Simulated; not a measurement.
# N2Te2Fe6, r2SCAN: a self-consistent calculation at fixed positions

Program: an electronic-structure code (development build), plane waves with its own PAW datasets. The cell is a known structure type with other elements put in, at an estimated volume. It was generated, and needn't be a real material.

## Input

Lengths are in Å, energies in eV and positions fractional. Keys for the starting density, mixing and convergence are left out.

```yaml
crystal:
  lattice:
    - [0.0, 5.70573151, 0.0]
    - [5.70573151, 0.0, 0.0]
    - [2.85286576, 2.85286576, -4.29313717]
  atoms:
    - { symbol: "N", position: [0.0, 0.0, 0.0] }
    - { symbol: "N", position: [0.5, 0.5, 0.0] }
    - { symbol: Te, position: [0.75, 0.25, 0.5] }
    - { symbol: Te, position: [0.25, 0.75, 0.5] }
    - { symbol: Fe, position: [0.685, 0.185, 0.0] }
    - { symbol: Fe, position: [0.185, 0.315, 0.0] }
    - { symbol: Fe, position: [0.315, 0.815, 0.0] }
    - { symbol: Fe, position: [0.815, 0.685, 0.0] }
    - { symbol: Fe, position: [0.25, 0.25, 0.5] }
    - { symbol: Fe, position: [0.75, 0.75, 0.5] }
kpoints:
  mp_grid: { grid: [4, 4, 4], shift: [0.0, 0.0, 0.5] }
magnetization:
  spin_polarized: false
scf:
  occupations: { method: fermi_dirac }
  lower_state_search: "off"
hamiltonian:
  pseudopotentials: { kind: paw }
  xc: r2scan
basis:
  ecutwfc: 500
```

## Result

- Free energy: -41665.7504 eV per cell, -4166.5750 eV per atom (its zero depends on the PAW datasets)
- Energy extrapolated to zero smearing: -41665.3906 eV per cell
- Valence electrons: 138
- k-points at the start of the run: 11
- Spin: not polarised

Electrons near each atom are the smooth valence density's integral over a sphere (radii in Å: N 1.02, Te 1.40, Fe 1.40). The spheres may overlap, only waves up to 11 Å⁻¹ are summed, and the values aren't ionic charges.

| Atom | Electrons |
|---|---|
| N 1 | 4.81 |
| N 2 | 4.81 |
| Te 3 | 14.22 |
| Te 4 | 14.22 |
| Fe 5 | 15.71 |
| Fe 6 | 15.71 |
| Fe 7 | 15.71 |
| Fe 8 | 15.71 |
| Fe 9 | 15.54 |
| Fe 10 | 15.54 |

Long-wave Fourier components of the smooth valence density, as its integral over the cell times exp(-iG·r), in electrons:

| h k l | d, Å | Re | Im |
|---|---|---|---|
| 0 0 1 | 4.293 | 11.1 | 0.00 |
| 1 1 1 | 4.035 | 2.78 | 0.00 |
| 1 -1 0 | 4.035 | 2.78 | 0.00 |
| 1 1 0 | 2.940 | -4.97 | 0.00 |
| 1 1 2 | 2.940 | -4.97 | 0.00 |
| 1 -1 1 | 2.940 | -4.97 | 0.00 |
| 1 -1 -1 | 2.940 | -4.97 | 0.00 |
| 0 2 1 | 2.853 | 16.1 | 0.00 |
| 2 0 1 | 2.853 | 16.1 | 0.00 |
| 1 2 1 | 2.446 | 26.9 | 0.00 |
| 1 2 2 | 2.446 | 26.9 | 0.00 |
| 2 1 1 | 2.446 | -26.9 | 0.00 |
| 2 1 2 | 2.446 | -26.9 | 0.00 |
| 1 -2 0 | 2.446 | -26.9 | 0.00 |

This state isn't known to be the ground state.
